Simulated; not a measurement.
# I4Cu2Hg, PBE: a self-consistent calculation at fixed positions

Program: an electronic-structure code (development build), plane waves with its own PAW datasets. The cell is strained, with displaced atoms. It was generated, and needn't be a real material.

## Input

Lengths are in Å, energies in eV and positions fractional. Keys for the starting density, mixing and convergence are left out.

```yaml
crystal:
  lattice:
    - [0.087192, 6.083159, -0.013717]
    - [6.033658, 0.087192, -0.023979]
    - [3.08452, 3.098958, -6.128885]
  atoms:
    - { symbol: I, position: [0.415516, 0.408368, 0.73376] }
    - { symbol: I, position: [0.606721, 0.143716, 0.26652] }
    - { symbol: I, position: [0.850117, 0.866401, 0.750723] }
    - { symbol: I, position: [0.143923, 0.598116, 0.256977] }
    - { symbol: Cu, position: [0.751513, 0.256162, 0.498767] }
    - { symbol: Cu, position: [0.267336, 0.752912, 0.493996] }
    - { symbol: Hg, position: [0.983222, 0.989788, 0.014225] }
kpoints:
  mp_grid: { grid: [4, 4, 3], shift: [0.0, 0.0, 0.5] }
magnetization:
  spin_polarized: false
scf:
  occupations: { method: fermi_dirac }
  lower_state_search: "off"
hamiltonian:
  pseudopotentials: { kind: paw }
  xc: pbe
basis:
  ecutwfc: 420
```

## Result

- Free energy: -57116.7840 eV per cell, -8159.5406 eV per atom (its zero depends on the PAW datasets)
- Energy extrapolated to zero smearing: -57116.7830 eV per cell
- Valence electrons: 126
- k-points at the start of the run: 26
- Spin: not polarised

Electrons near each atom are the smooth valence density's integral over a sphere (radii in Å: I 1.40, Cu 1.40, Hg 1.40). The spheres may overlap, only waves up to 11 Å⁻¹ are summed, and the values aren't ionic charges.

| Atom | Electrons |
|---|---|
| I 1 | 15.15 |
| I 2 | 15.16 |
| I 3 | 15.11 |
| I 4 | 15.14 |
| Cu 5 | 18.56 |
| Cu 6 | 18.42 |
| Hg 7 | 18.57 |

Long-wave Fourier components of the smooth valence density, as the integral over the cell of the density times exp(-iG·r), in electrons:

| h k l | d, Å | Re | Im |
|---|---|---|---|
| 0 0 1 | 6.110 | -21.4 | -2.31 |
| 1 0 1 | 5.454 | 13.5 | -0.97 |
| 1 0 0 | 5.435 | 8.92 | 3.84 |
| 0 1 1 | 5.426 | 12.9 | 1.65 |
| 0 1 0 | 5.392 | 11.3 | 1.00 |
| 1 1 1 | 4.345 | -16.3 | 4.05 |
| 1 -1 0 | 4.222 | -16.5 | 3.06 |
| 1 1 2 | 3.556 | 41.8 | -46.6 |
| 1 1 0 | 3.527 | 47.0 | 43.9 |
| 1 -1 -1 | 3.478 | 45.2 | -44.0 |
| 1 -1 1 | 3.470 | 45.3 | 43.5 |
| 1 0 2 | 3.391 | 15.5 | -1.70 |
| 0 1 2 | 3.388 | 16.2 | 0.80 |
| 1 0 -1 | 3.377 | 22.1 | 3.96 |

This state isn't known to be the ground state.
